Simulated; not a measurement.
# B3LiCa4N6, a composed functional: a self-consistent calculation at fixed positions

Program: an electronic-structure code (development build), plane waves with its own PAW datasets. The cell is strained, with displaced atoms. It was generated, and needn't be a real material.

## Input

Lengths are in Å, energies in eV and positions fractional. Keys for the starting density, mixing and convergence are left out.

```yaml
crystal:
  lattice:
    - [-3.548815, 3.535875, 3.583779]
    - [3.677867, -3.399994, 3.576949]
    - [3.502332, 3.353511, -3.447897]
  atoms:
    - { symbol: B, position: [0.024852, 0.553084, 0.507555] }
    - { symbol: B, position: [0.496085, 0.011005, 0.494987] }
    - { symbol: B, position: [0.493757, 0.489092, 0.99601] }
    - { symbol: Li, position: [0.972112, 0.986192, 0.992209] }
    - { symbol: Ca, position: [0.482452, 0.486415, 0.494959] }
    - { symbol: Ca, position: [0.510655, 0.005447, 0.996283] }
    - { symbol: Ca, position: [0.028405, 0.040858, 0.513673] }
    - { symbol: Ca, position: [0.987308, 0.511053, 0.99386] }
    - { symbol: "N", position: [0.026522, 0.316026, 0.307388] }
    - { symbol: "N", position: [0.328929, 0.008785, 0.304175] }
    - { symbol: "N", position: [0.980953, 0.68951, 0.647535] }
    - { symbol: "N", position: [0.641196, 0.971768, 0.670143] }
    - { symbol: "N", position: [0.278691, 0.315102, 0.977922] }
    - { symbol: "N", position: [0.68955, 0.721322, 0.989741] }
kpoints:
  mp_grid: { grid: [4, 4, 4], shift: [0.5, 0.5, 0.0] }
magnetization:
  spin_polarized: false
scf:
  occupations: { method: fermi_dirac }
  lower_state_search: "off"
hamiltonian:
  pseudopotentials: { kind: paw }
  xc: { exchange: rpbe, correlation: vwn5 }
basis:
  ecutwfc: 420
```

## Result

- Free energy: -10427.4786 eV per cell, -744.8199 eV per atom (its zero depends on the PAW datasets)
- Energy extrapolated to zero smearing: -10427.4786 eV per cell
- Valence electrons: 82
- k-points at the start of the run: 32
- Spin: not polarised

Electrons near each atom are the smooth valence density's integral over a sphere (radii in Å: B 1.15, Li 1.40, Ca 1.40, N 1.02). The spheres may overlap, only waves up to 11 Å⁻¹ are summed, and the values aren't ionic charges.

| Atom | Electrons |
|---|---|
| B 1 | 4.52 |
| B 2 | 5.29 |
| B 3 | 3.81 |
| Li 4 | 3.31 |
| Ca 5 | 8.60 |
| Ca 6 | 8.60 |
| Ca 7 | 8.59 |
| Ca 8 | 8.50 |
| N 9 | 4.95 |
| N 10 | 5.34 |
| N 11 | 5.38 |
| N 12 | 5.28 |
| N 13 | 5.14 |
| N 14 | 4.95 |

Long-wave Fourier components of the smooth valence density, as its integral over the cell times exp(-iG·r), in electrons:

| h k l | d, Å | Re | Im |
|---|---|---|---|
| 0 1 0 | 5.161 | 3.20 | -0.82 |
| 1 0 0 | 5.060 | 1.58 | -2.10 |
| 1 -1 0 | 5.004 | 2.85 | 1.37 |
| 1 0 -1 | 4.976 | 3.40 | 3.55 |
| 0 0 1 | 4.933 | 1.23 | 1.05 |
| 0 1 -1 | 4.867 | 3.75 | 0.95 |
| 1 -1 -1 | 3.588 | -8.45 | 0.45 |
| 1 1 -1 | 3.577 | -9.29 | 1.73 |
| 1 -1 1 | 3.442 | -8.34 | 2.17 |
| 1 1 0 | 2.971 | -14.4 | 0.07 |
| 0 1 1 | 2.948 | -9.06 | 1.24 |
| 1 -2 0 | 2.937 | -10.3 | 3.21 |
| 2 0 -1 | 2.914 | -11.5 | 0.33 |
| 2 -1 -1 | 2.906 | -11.4 | -0.34 |

This state isn't known to be the ground state.
